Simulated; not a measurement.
# Tl2Ga2Se4, a composed functional: a self-consistent calculation at fixed positions

Program: an electronic-structure code (development build), plane waves with its own PAW datasets. The cell is disordered. It was generated, and needn't be a real material.

## Input

Lengths are in Å, energies in eV and positions fractional. Keys for the starting density, mixing and convergence are left out.

```yaml
crystal:
  lattice:
    - [7.346939, -0.307583, -0.101847]
    - [-1.363785, 4.54958, -2.218706]
    - [-0.888347, 0.493536, 6.919568]
  atoms:
    - { symbol: Tl, position: [0.858268, 0.968568, 0.584972] }
    - { symbol: Tl, position: [0.094077, 0.509672, 0.469727] }
    - { symbol: Ga, position: [0.940224, 0.628889, 0.881678] }
    - { symbol: Ga, position: [0.468303, 0.066121, 0.669761] }
    - { symbol: Se, position: [0.482391, 0.40811, 0.404785] }
    - { symbol: Se, position: [0.169831, 0.265305, 0.023396] }
    - { symbol: Se, position: [0.720487, 0.295107, 0.102979] }
    - { symbol: Se, position: [0.49101, 0.66366, 0.925985] }
kpoints:
  mp_grid: { grid: [3, 4, 3], shift: [0.0, 0.0, 0.5] }
magnetization:
  spin_polarized: false
scf:
  occupations: { method: cold, width: 0.1863 }
  lower_state_search: "off"
hamiltonian:
  pseudopotentials: { kind: paw }
  xc: { exchange: r2scan, correlation: pbe }
basis:
  ecutwfc: 500
```

## Result

- Free energy: -52400.8399 eV per cell, -6550.1050 eV per atom (its zero depends on the PAW datasets)
- Energy extrapolated to zero smearing: -52400.8446 eV per cell
- Valence electrons: 116
- k-points at the start of the run: 19
- Spin: not polarised

Electrons near each atom are the smooth valence density's integral over a sphere (radii in Å: Tl 1.40, Ga 1.40, Se 1.40). The spheres may overlap, only waves up to 11 Å⁻¹ are summed, and the values aren't ionic charges.

| Atom | Electrons |
|---|---|
| Tl 1 | 11.19 |
| Tl 2 | 11.19 |
| Ga 3 | 11.51 |
| Ga 4 | 11.55 |
| Se 5 | 14.72 |
| Se 6 | 14.77 |
| Se 7 | 14.72 |
| Se 8 | 14.69 |

Long-wave Fourier components of the smooth valence density, as its integral over the cell times exp(-iG·r), in electrons:

| h k l | d, Å | Re | Im |
|---|---|---|---|
| 1 0 0 | 6.790 | -9.21 | 3.54 |
| 0 0 1 | 6.383 | 9.63 | 9.12 |
| 1 0 -1 | 5.414 | 2.68 | 0.96 |
| 0 1 -1 | 4.710 | 11.3 | -17.5 |
| 1 -1 0 | 4.688 | 3.47 | 2.22 |
| 0 1 0 | 4.626 | -20.9 | -16.0 |
| 1 -1 1 | 4.227 | -0.88 | 0.37 |
| 1 0 1 | 4.140 | 3.43 | 3.24 |
| 1 1 -1 | 3.591 | -1.77 | -11.0 |
| 1 -1 -1 | 3.448 | 0.80 | 7.43 |
| 2 0 0 | 3.395 | 23.0 | 0.49 |
| 2 0 -1 | 3.389 | 1.43 | -28.0 |
| 2 -1 0 | 3.378 | 4.74 | -8.81 |
| 1 1 0 | 3.309 | -4.08 | 9.13 |

This state isn't known to be the ground state.
